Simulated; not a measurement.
# AsGaHSi, a composed functional: a self-consistent calculation at fixed positions

Program: an electronic-structure code (development build), plane waves with its own PAW datasets. The cell is a known structure type with other elements put in, at an estimated volume. It was generated, and needn't be a real material.

## Input

Lengths are in Å, energies in eV and positions fractional. Keys for the starting density, mixing and convergence are left out.

```yaml
crystal:
  lattice:
    - [1.995261, 3.455893, 0.0]
    - [-1.995261, 3.455893, 0.0]
    - [0.0, 0.0, 4.766502]
  atoms:
    - { symbol: As, position: [0.0, 0.0, 0.0] }
    - { symbol: Ga, position: [0.6667, 0.6666, 0.5494] }
    - { symbol: H, position: [0.6667, 0.6666, 0.9031] }
    - { symbol: Si, position: [0.3333, 0.3334, 0.4444] }
kpoints:
  mp_grid: { grid: [5, 5, 4], shift: [0.0, 0.0, 0.5] }
magnetization:
  spin_polarized: false
scf:
  occupations: { method: fermi_dirac }
  lower_state_search: "off"
hamiltonian:
  pseudopotentials: { kind: paw }
  xc: { exchange: r2scan, correlation: pbe }
basis:
  ecutwfc: 500
```

## Result

- Free energy: -9305.9011 eV per cell, -2326.4753 eV per atom (its zero depends on the PAW datasets)
- Energy extrapolated to zero smearing: -9305.8777 eV per cell
- Valence electrons: 33
- k-points at the start of the run: 30
- Spin: not polarised

Electrons near each atom are the smooth valence density's integral over a sphere (radii in Å: As 1.40, Ga 1.40, H 0.66, Si 1.40). The spheres may overlap, only waves up to 11 Å⁻¹ are summed, and the values aren't ionic charges.

| Atom | Electrons |
|---|---|
| As 1 | 13.60 |
| Ga 2 | 12.36 |
| H 3 | 0.61 |
| Si 4 | 3.29 |

Long-wave Fourier components of the smooth valence density, as its integral over the cell times exp(-iG·r), in electrons:

| h k l | d, Å | Re | Im |
|---|---|---|---|
| 0 0 1 | 4.766 | 0.43 | 3.02 |
| 0 1 0 | 3.456 | 4.88 | 7.80 |
| 1 0 0 | 3.456 | 4.89 | 7.80 |
| 1 1 0 | 3.456 | 4.89 | -7.80 |
| 0 1 1 | 2.798 | 10.9 | -7.46 |
| 0 1 -1 | 2.798 | 16.6 | -4.70 |
| 1 0 1 | 2.798 | 10.9 | -7.47 |
| 1 0 -1 | 2.798 | 16.6 | -4.71 |
| 1 1 1 | 2.798 | 16.6 | 4.71 |
| 1 1 -1 | 2.798 | 10.9 | 7.47 |
| 0 0 2 | 2.383 | 15.4 | -3.80 |
| 1 2 0 | 1.995 | 14.3 | 0.00 |
| 1 -1 0 | 1.995 | 14.3 | 0.00 |
| 2 1 0 | 1.995 | 14.3 | 0.00 |

This state isn't known to be the ground state.
